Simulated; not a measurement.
# MgN2Be2, PBE: a self-consistent calculation at fixed positions

Program: an electronic-structure code (development build), plane waves with its own PAW datasets. The cell is strained, with displaced atoms. It was generated, and needn't be a real material.

## Input

Lengths are in Å, energies in eV and positions fractional. Keys for the starting density, mixing and convergence are left out.

```yaml
crystal:
  lattice:
    - [1.427915, 2.487926, -0.00268]
    - [-1.526271, 2.544712, 0.001332]
    - [-0.006906, -0.00134, 5.123621]
  atoms:
    - { symbol: Mg, position: [0.058501, 0.968517, 0.969618] }
    - { symbol: "N", position: [0.324235, 0.364923, 0.263434] }
    - { symbol: "N", position: [0.708343, 0.674281, 0.74246] }
    - { symbol: Be, position: [0.329058, 0.33672, 0.581904] }
    - { symbol: Be, position: [0.636801, 0.653576, 0.40131] }
kpoints:
  mp_grid: { grid: [7, 7, 4], shift: [0.5, 0.5, 0.5] }
magnetization:
  spin_polarized: false
scf:
  occupations: { method: fermi_dirac }
  lower_state_search: "off"
hamiltonian:
  pseudopotentials: { kind: paw }
  xc: pbe
basis:
  ecutwfc: 420
```

## Result

- Free energy: -2881.0689 eV per cell, -576.2138 eV per atom (its zero depends on the PAW datasets)
- Energy extrapolated to zero smearing: -2881.0689 eV per cell
- Valence electrons: 24
- k-points at the start of the run: 98
- Spin: not polarised

Electrons near each atom are the smooth valence density's integral over a sphere (radii in Å: Mg 1.40, N 1.02, Be 1.31). The spheres may overlap, only waves up to 11 Å⁻¹ are summed, and the values aren't ionic charges.

| Atom | Electrons |
|---|---|
| Mg 1 | 9.87 |
| N 2 | 5.12 |
| N 3 | 5.13 |
| Be 4 | 3.68 |
| Be 5 | 3.60 |

Long-wave Fourier components of the smooth valence density, as the integral over the cell of the density times exp(-iG·r), in electrons:

| h k l | d, Å | Re | Im |
|---|---|---|---|
| 0 0 1 | 5.124 | 5.66 | 1.52 |
| 0 1 0 | 2.590 | 2.61 | 1.75 |
| 0 0 2 | 2.562 | 0.40 | 2.79 |
| 1 1 0 | 2.515 | 2.89 | -0.36 |
| 1 0 0 | 2.504 | 3.62 | -2.18 |
| 0 1 1 | 2.314 | 2.10 | 3.05 |
| 0 1 -1 | 2.310 | 10.9 | -0.43 |
| 1 1 -1 | 2.258 | 2.20 | -1.33 |
| 1 1 1 | 2.257 | 10.4 | -1.01 |
| 1 0 -1 | 2.252 | 10.2 | -3.69 |
| 1 0 1 | 2.248 | 1.86 | -0.44 |
| 0 1 2 | 1.823 | 6.72 | 2.54 |
| 0 1 -2 | 1.820 | 6.87 | -1.13 |
| 1 1 -2 | 1.795 | 6.70 | -3.24 |

This state isn't known to be the ground state.
